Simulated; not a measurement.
# Ag2YIn, a composed functional: a self-consistent calculation at fixed positions

Program: an electronic-structure code (development build), plane waves with its own PAW datasets. The cell matches entry 1509655 of the Crystallography Open Database, at 0.987 times its volume per atom.

## Input

Lengths are in Å, energies in eV and positions fractional. Keys for the starting density, mixing and convergence are left out.

```yaml
crystal:
  lattice:
    - [0.0, 3.442472, 3.442472]
    - [3.442472, 0.0, 3.442472]
    - [3.442472, 3.442472, 0.0]
  atoms:
    - { symbol: Ag, position: [0.25, 0.25, 0.25] }
    - { symbol: Ag, position: [0.75, 0.75, 0.75] }
    - { symbol: "Y", position: [0.5, 0.5, 0.5] }
    - { symbol: In, position: [0.0, 0.0, 0.0] }
kpoints:
  mp_grid: { grid: [5, 5, 5], shift: [0.0, 0.0, 0.0] }
magnetization:
  spin_polarized: false
scf:
  occupations: { method: fermi_dirac }
  lower_state_search: "off"
hamiltonian:
  pseudopotentials: { kind: paw }
  xc: { exchange: { slater: 0.54, b88: 0.46 }, correlation: pbe }
basis:
  ecutwfc: 420
```

## Result

- Free energy: -24275.8044 eV per cell, -6068.9511 eV per atom (its zero depends on the PAW datasets)
- Energy extrapolated to zero smearing: -24275.7805 eV per cell
- Valence electrons: 62
- k-points at the start of the run: 10
- Spin: not polarised

Electrons near each atom are the smooth valence density's integral over a sphere (radii in Å: Ag 1.40, Y 1.40, In 1.40). The spheres may overlap, only waves up to 11 Å⁻¹ are summed, and the values aren't ionic charges.

| Atom | Electrons |
|---|---|
| Ag 1 | 18.14 |
| Ag 2 | 18.14 |
| Y 3 | 8.92 |
| In 4 | 11.51 |

Long-wave Fourier components of the smooth valence density, as the integral over the cell of the density times exp(-iG·r), in electrons:

| h k l | d, Å | Re | Im |
|---|---|---|---|
| 1 1 1 | 3.975 | 2.43 | 0.00 |
| 0 0 1 | 3.975 | 2.43 | 0.00 |
| 0 1 0 | 3.975 | 2.43 | 0.00 |
| 1 0 0 | 3.975 | 2.43 | 0.00 |
| 0 1 1 | 3.442 | -13.1 | 0.00 |
| 1 0 1 | 3.442 | -13.1 | 0.00 |
| 1 1 0 | 3.442 | -13.1 | 0.00 |
| 1 1 2 | 2.434 | 31.0 | 0.00 |
| 1 -1 0 | 2.434 | 31.0 | 0.00 |
| 0 1 -1 | 2.434 | 31.0 | 0.00 |
| 1 0 -1 | 2.434 | 31.0 | 0.00 |
| 1 2 1 | 2.434 | 31.0 | 0.00 |
| 2 1 1 | 2.434 | 31.0 | 0.00 |
| 0 1 2 | 2.076 | 1.91 | 0.00 |

This state isn't known to be the ground state.
